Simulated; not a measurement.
# Br3Pb2Cs2F3, r2SCAN: a self-consistent calculation at fixed positions

Program: an electronic-structure code (development build), plane waves with its own PAW datasets. The cell is a stack of two films. It was generated, and needn't be a real material.

## Input

Lengths are in Å, energies in eV and positions fractional. Keys for the starting density, mixing and convergence are left out.

```yaml
crystal:
  lattice:
    - [5.313102, 0.0336, -0.148042]
    - [-0.039746, -6.249927, -0.076237]
    - [-0.277313, 0.120724, 9.838626]
  atoms:
    - { symbol: Br, position: [0.276628, 0.351319, 0.473759] }
    - { symbol: Br, position: [0.296316, 0.840464, 0.147546] }
    - { symbol: Br, position: [0.807672, 0.840132, 0.488193] }
    - { symbol: Pb, position: [0.305208, 0.858182, 0.462056] }
    - { symbol: Cs, position: [0.768883, 0.334871, 0.167688] }
    - { symbol: Cs, position: [0.68003, 0.132397, 0.731905] }
    - { symbol: Pb, position: [0.165546, 0.630461, 0.752779] }
    - { symbol: F, position: [0.645308, 0.610685, 0.721406] }
    - { symbol: F, position: [0.174894, 0.358219, 0.883552] }
    - { symbol: F, position: [0.125365, 0.859192, 0.893107] }
kpoints:
  mp_grid: { grid: [4, 3, 2], shift: [0.5, 0.0, 0.0] }
magnetization:
  spin_polarized: false
scf:
  occupations: { method: gaussian, width: 0.0222 }
  lower_state_search: "off"
hamiltonian:
  pseudopotentials: { kind: paw }
  xc: r2scan
basis:
  ecutwfc: 500
```

## Result

- Free energy: -46030.2084 eV per cell, -4603.0208 eV per atom (its zero depends on the PAW datasets)
- Energy extrapolated to zero smearing: -46030.2084 eV per cell
- Valence electrons: 88
- k-points at the start of the run: 12
- Spin: not polarised

Electrons near each atom are the smooth valence density's integral over a sphere (radii in Å: Br 1.40, Pb 1.40, Cs 1.40, F 0.96). The spheres may overlap, only waves up to 11 Å⁻¹ are summed, and the values aren't ionic charges.

| Atom | Electrons |
|---|---|
| Br 1 | 6.09 |
| Br 2 | 6.01 |
| Br 3 | 6.25 |
| Pb 4 | 11.91 |
| Cs 5 | 6.66 |
| Cs 6 | 6.70 |
| Pb 7 | 12.05 |
| F 8 | 6.67 |
| F 9 | 6.69 |
| F 10 | 6.75 |

Long-wave Fourier components of the smooth valence density, as its integral over the cell times exp(-iG·r), in electrons:

| h k l | d, Å | Re | Im |
|---|---|---|---|
| 0 0 1 | 9.825 | -8.96 | 19.9 |
| 0 1 0 | 6.248 | -1.90 | 16.4 |
| 0 1 -1 | 5.333 | 1.08 | 1.39 |
| 1 0 0 | 5.306 | 3.02 | -19.1 |
| 0 1 1 | 5.214 | -12.2 | -17.9 |
| 0 0 2 | 4.912 | -5.17 | 6.95 |
| 1 0 -1 | 4.783 | 5.12 | -5.29 |
| 1 0 1 | 4.563 | 12.4 | 5.00 |
| 1 -1 0 | 4.072 | -15.0 | -1.69 |
| 1 1 0 | 4.018 | 10.1 | 1.44 |
| 0 1 -2 | 3.909 | 15.8 | -1.86 |
| 0 1 2 | 3.816 | 11.8 | 3.63 |
| 1 -1 -1 | 3.798 | 1.81 | -3.75 |
| 1 1 -1 | 3.797 | 17.9 | 2.13 |

This state isn't known to be the ground state.
